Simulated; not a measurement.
# BaOsDy2O5, PBE: a self-consistent calculation at fixed positions

Program: an electronic-structure code (development build), plane waves with its own PAW datasets. The cell is a known structure type with other elements put in, then strained and with its atoms displaced. It was generated, and needn't be a real material.

## Input

Lengths are in Å, energies in eV and positions fractional. Keys for the starting density, mixing and convergence are left out.

```yaml
crystal:
  lattice:
    - [0.005061, 5.926194, -0.012799]
    - [3.874686, 0.003305, 0.015519]
    - [1.916527, 2.977326, -5.840897]
  atoms:
    - { symbol: Ba, position: [0.00296, 0.011015, 0.99731] }
    - { symbol: Os, position: [0.49794, 0.508821, 0.996456] }
    - { symbol: Dy, position: [0.70587, 0.193863, 0.596685] }
    - { symbol: Dy, position: [0.298723, 0.801142, 0.410371] }
    - { symbol: O, position: [0.109107, 0.350957, 0.29427] }
    - { symbol: O, position: [0.596367, 0.349968, 0.300784] }
    - { symbol: O, position: [0.882013, 0.639565, 0.706557] }
    - { symbol: O, position: [0.406525, 0.655604, 0.7033] }
    - { symbol: O, position: [0.503323, 0.996477, 0.994418] }
kpoints:
  mp_grid: { grid: [4, 5, 3], shift: [0.0, 0.5, 0.0] }
magnetization:
  spin_polarized: false
scf:
  occupations: { method: fermi_dirac }
  lower_state_search: "off"
hamiltonian:
  pseudopotentials: { kind: paw }
  xc: pbe
basis:
  ecutwfc: 420
```

## Result

- Free energy: -41383.1202 eV per cell, -4598.1245 eV per atom (its zero depends on the PAW datasets)
- Energy extrapolated to zero smearing: -41382.3301 eV per cell
- Valence electrons: 96
- k-points at the start of the run: 31
- Spin: not polarised

Electrons near each atom are the smooth valence density's integral over a sphere (radii in Å: Ba 1.40, Os 1.40, Dy 1.40, O 0.95). The spheres may overlap, only waves up to 11 Å⁻¹ are summed, and the values aren't ionic charges.

| Atom | Electrons |
|---|---|
| Ba 1 | 7.36 |
| Os 2 | 15.13 |
| Dy 3 | 18.02 |
| Dy 4 | 17.97 |
| O 5 | 5.61 |
| O 6 | 5.60 |
| O 7 | 5.62 |
| O 8 | 5.62 |
| O 9 | 5.85 |

Long-wave Fourier components of the smooth valence density, as its integral over the cell times exp(-iG·r), in electrons:

| h k l | d, Å | Re | Im |
|---|---|---|---|
| 0 0 1 | 5.842 | -8.93 | 1.29 |
| 1 0 1 | 5.294 | -22.1 | -0.63 |
| 1 0 0 | 5.276 | -22.2 | 0.29 |
| 0 1 0 | 3.687 | -3.57 | 0.42 |
| 0 1 1 | 3.669 | -6.11 | 0.38 |
| 1 0 2 | 3.261 | 10.7 | -2.14 |
| 1 0 -1 | 3.248 | 11.5 | 0.48 |
| 1 1 1 | 3.245 | -16.6 | -0.06 |
| 1 -1 0 | 3.240 | -17.3 | 1.86 |
| 2 0 1 | 2.963 | 23.9 | -1.16 |
| 0 0 2 | 2.921 | 11.3 | 0.62 |
| 1 -1 1 | 2.845 | 26.9 | -0.02 |
| 1 1 0 | 2.842 | 26.7 | -1.32 |
| 1 1 2 | 2.832 | 27.9 | -0.49 |

This state isn't known to be the ground state.
